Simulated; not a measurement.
# YBO4Si, PBE: a self-consistent calculation at fixed positions

Program: an electronic-structure code (development build), plane waves with its own PAW datasets. The cell is a known structure type with other elements put in, then strained and with its atoms displaced. It was generated, and needn't be a real material.

## Input

Lengths are in Å, energies in eV and positions fractional. Keys for the starting density, mixing and convergence are left out.

```yaml
crystal:
  lattice:
    - [0.002685, 4.607504, -0.000468]
    - [4.603796, 0.002685, -0.002849]
    - [2.305446, 2.305457, -3.560275]
  atoms:
    - { symbol: "Y", position: [0.440383, 0.449869, 0.057247] }
    - { symbol: B, position: [0.760045, 0.234655, 0.492836] }
    - { symbol: O, position: [0.307872, 0.414829, 0.711878] }
    - { symbol: O, position: [0.587606, 0.049414, 0.261985] }
    - { symbol: O, position: [0.972641, 0.850275, 0.691295] }
    - { symbol: O, position: [0.138947, 0.738783, 0.247749] }
    - { symbol: Si, position: [0.982478, 0.954795, 0.005161] }
kpoints:
  mp_grid: { grid: [5, 5, 5], shift: [0.5, 0.0, 0.0] }
magnetization:
  spin_polarized: false
scf:
  occupations: { method: fermi_dirac }
  lower_state_search: "off"
hamiltonian:
  pseudopotentials: { kind: paw }
  xc: pbe
basis:
  ecutwfc: 420
```

## Result

- Free energy: -6908.6338 eV per cell, -986.9477 eV per atom (its zero depends on the PAW datasets)
- Energy extrapolated to zero smearing: -6908.6308 eV per cell
- Valence electrons: 42
- k-points at the start of the run: 63
- Spin: not polarised

Electrons near each atom are the smooth valence density's integral over a sphere (radii in Å: Y 1.40, B 1.15, O 0.95, Si 1.40). The spheres may overlap, only waves up to 11 Å⁻¹ are summed, and the values aren't ionic charges.

| Atom | Electrons |
|---|---|
| Y 1 | 9.45 |
| B 2 | 2.23 |
| O 3 | 5.63 |
| O 4 | 5.76 |
| O 5 | 5.64 |
| O 6 | 5.84 |
| Si 7 | 5.20 |

Long-wave Fourier components of the smooth valence density, as its integral over the cell times exp(-iG·r), in electrons:

| h k l | d, Å | Re | Im |
|---|---|---|---|
| 1 0 1 | 3.868 | -3.59 | 2.77 |
| 0 1 1 | 3.868 | -3.55 | -4.20 |
| 1 0 0 | 3.867 | -2.35 | -5.78 |
| 0 1 0 | 3.863 | -1.69 | 1.66 |
| 0 0 1 | 3.559 | 2.58 | -2.91 |
| 1 1 1 | 3.259 | 3.22 | 0.20 |
| 1 -1 0 | 3.255 | 4.06 | -1.64 |
| 1 1 2 | 2.405 | 7.81 | -12.6 |
| 1 -1 -1 | 2.403 | 4.48 | -10.6 |
| 1 1 0 | 2.402 | 5.51 | 15.2 |
| 1 -1 1 | 2.401 | 2.28 | 11.1 |
| 2 0 1 | 2.304 | -6.59 | 0.01 |
| 0 2 1 | 2.302 | -4.63 | 0.76 |
| 0 1 2 | 2.110 | -3.26 | -1.49 |

This state isn't known to be the ground state.
